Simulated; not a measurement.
# TiF6Sc, r2SCAN: a self-consistent calculation at fixed positions

Program: an electronic-structure code (development build), plane waves with its own PAW datasets. The cell is a known structure type with other elements put in, then strained and with its atoms displaced. It was generated, and needn't be a real material.

## Input

Lengths are in Å, energies in eV and positions fractional. Keys for the starting density, mixing and convergence are left out.

```yaml
crystal:
  lattice:
    - [-0.006544, 4.090544, 4.106197]
    - [4.15466, 0.014508, 4.085144]
    - [4.217078, 4.13191, -0.047909]
  atoms:
    - { symbol: Ti, position: [0.490995, 0.504277, 0.529225] }
    - { symbol: F, position: [0.283454, 0.256725, 0.739849] }
    - { symbol: F, position: [0.752411, 0.80073, 0.242645] }
    - { symbol: F, position: [0.727876, 0.249938, 0.207667] }
    - { symbol: F, position: [0.214897, 0.791999, 0.781541] }
    - { symbol: F, position: [0.298833, 0.730376, 0.225449] }
    - { symbol: F, position: [0.788932, 0.215564, 0.741234] }
    - { symbol: Sc, position: [0.066501, 0.990835, 0.995642] }
kpoints:
  mp_grid: { grid: [4, 4, 4], shift: [0.0, 0.0, 0.0] }
magnetization:
  spin_polarized: true
scf:
  occupations: { method: fermi_dirac }
hamiltonian:
  pseudopotentials: { kind: paw }
  xc: r2scan
basis:
  ecutwfc: 500
```

## Result

- Free energy: -9514.8685 eV per cell, -1189.3586 eV per atom (its zero depends on the PAW datasets)
- Energy extrapolated to zero smearing: -9514.8646 eV per cell
- Valence electrons: 65
- k-points at the start of the run: 36
- Spin: collinear
- Total spin moment of the cell: about 1.0 μB

Electrons near each atom are the smooth valence density's integral over a sphere (radii in Å: Ti 1.40, F 0.96, Sc 1.40). The spheres may overlap, only waves up to 11 Å⁻¹ are summed, and the values aren't ionic charges. The spin moments are the program's own, from other spheres that don't overlap.

| Atom | Electrons | Spin moment, μB |
|---|---|---|
| Ti 1 | 10.66 | 0.71 |
| F 2 | 6.79 | 0.00 |
| F 3 | 6.71 | -0.01 |
| F 4 | 6.71 | 0.00 |
| F 5 | 6.81 | 0.00 |
| F 6 | 6.78 | 0.00 |
| F 7 | 6.71 | 0.00 |
| Sc 8 | 10.51 | 0.00 |

Long-wave Fourier components of the smooth valence density, as its integral over the cell times exp(-iG·r), in electrons:

| h k l | d, Å | Re | Im |
|---|---|---|---|
| 0 0 1 | 4.835 | 2.72 | 1.92 |
| 1 0 0 | 4.771 | -2.73 | -3.20 |
| 1 1 1 | 4.761 | 3.16 | -1.01 |
| 0 1 0 | 4.740 | 3.08 | 0.22 |
| 0 1 1 | 4.188 | 28.7 | 1.88 |
| 1 1 0 | 4.119 | 28.5 | 0.52 |
| 1 0 1 | 4.104 | 27.5 | 0.09 |
| 1 0 -1 | 2.961 | 1.29 | -4.73 |
| 1 1 2 | 2.951 | 3.05 | -8.42 |
| 0 1 -1 | 2.917 | 2.43 | 1.36 |
| 1 2 1 | 2.913 | 3.87 | 3.76 |
| 1 -1 0 | 2.912 | 2.80 | -0.12 |
| 2 1 1 | 2.898 | 0.72 | 4.54 |
| 0 1 2 | 2.540 | -7.07 | 3.68 |

This state isn't known to be the ground state.
